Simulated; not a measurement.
# Sb2Cl6, r2SCAN: a self-consistent calculation at fixed positions

Program: an electronic-structure code (development build), plane waves with its own PAW datasets. The cell is a known structure type with other elements put in, at an estimated volume. It was generated, and needn't be a real material.

## Input

Lengths are in Å, energies in eV and positions fractional. Keys for the starting density, mixing and convergence are left out.

```yaml
crystal:
  lattice:
    - [3.312265, 5.737011, 0.0]
    - [-3.312265, 5.737011, 0.0]
    - [0.0, -3.824674, 6.169909]
  atoms:
    - { symbol: Sb, position: [0.182, 0.182, 0.546] }
    - { symbol: Sb, position: [0.818, 0.818, 0.454] }
    - { symbol: Cl, position: [0.422, 0.0785, 0.2415] }
    - { symbol: Cl, position: [0.741, 0.422, 0.2415] }
    - { symbol: Cl, position: [0.0785, 0.741, 0.2415] }
    - { symbol: Cl, position: [0.578, 0.9215, 0.7585] }
    - { symbol: Cl, position: [0.259, 0.578, 0.7585] }
    - { symbol: Cl, position: [0.9215, 0.259, 0.7585] }
kpoints:
  mp_grid: { grid: [4, 4, 3], shift: [0.0, 0.0, 0.0] }
magnetization:
  spin_polarized: false
scf:
  occupations: { method: fermi_dirac, width: 0.0677 }
  lower_state_search: "off"
hamiltonian:
  pseudopotentials: { kind: paw }
  xc: r2scan
basis:
  ecutwfc: 500
```

## Result

- Free energy: -19506.9582 eV per cell, -2438.3698 eV per atom (its zero depends on the PAW datasets)
- Energy extrapolated to zero smearing: -19506.9582 eV per cell
- Valence electrons: 72
- k-points at the start of the run: 26
- Spin: not polarised

Electrons near each atom are the smooth valence density's integral over a sphere (radii in Å: Sb 1.40, Cl 1.28). The spheres may overlap, only waves up to 11 Å⁻¹ are summed, and the values aren't ionic charges.

| Atom | Electrons |
|---|---|
| Sb 1 | 12.77 |
| Sb 2 | 12.77 |
| Cl 3 | 6.17 |
| Cl 4 | 6.17 |
| Cl 5 | 6.17 |
| Cl 6 | 6.17 |
| Cl 7 | 6.17 |
| Cl 8 | 6.17 |

Long-wave Fourier components of the smooth valence density, as the integral over the cell of the density times exp(-iG·r), in electrons:

| h k l | d, Å | Re | Im |
|---|---|---|---|
| 0 0 1 | 6.170 | -22.3 | 0.00 |
| 0 1 0 | 5.480 | 9.37 | 0.00 |
| 1 0 0 | 5.480 | 9.37 | 0.00 |
| 1 1 -1 | 5.480 | 9.37 | 0.00 |
| 0 1 -1 | 4.876 | -15.8 | 0.00 |
| 1 0 -1 | 4.876 | -15.8 | 0.00 |
| 1 1 0 | 4.876 | -15.8 | 0.00 |
| 0 1 1 | 3.602 | -2.28 | 0.00 |
| 1 0 1 | 3.602 | -2.28 | 0.00 |
| 1 1 -2 | 3.602 | -2.28 | 0.00 |
| 1 -1 0 | 3.312 | 6.97 | 0.00 |
| 1 2 -1 | 3.312 | 6.97 | 0.00 |
| 2 1 -1 | 3.312 | 6.97 | 0.00 |
| 0 1 -2 | 3.111 | 15.4 | 0.00 |

This state isn't known to be the ground state.
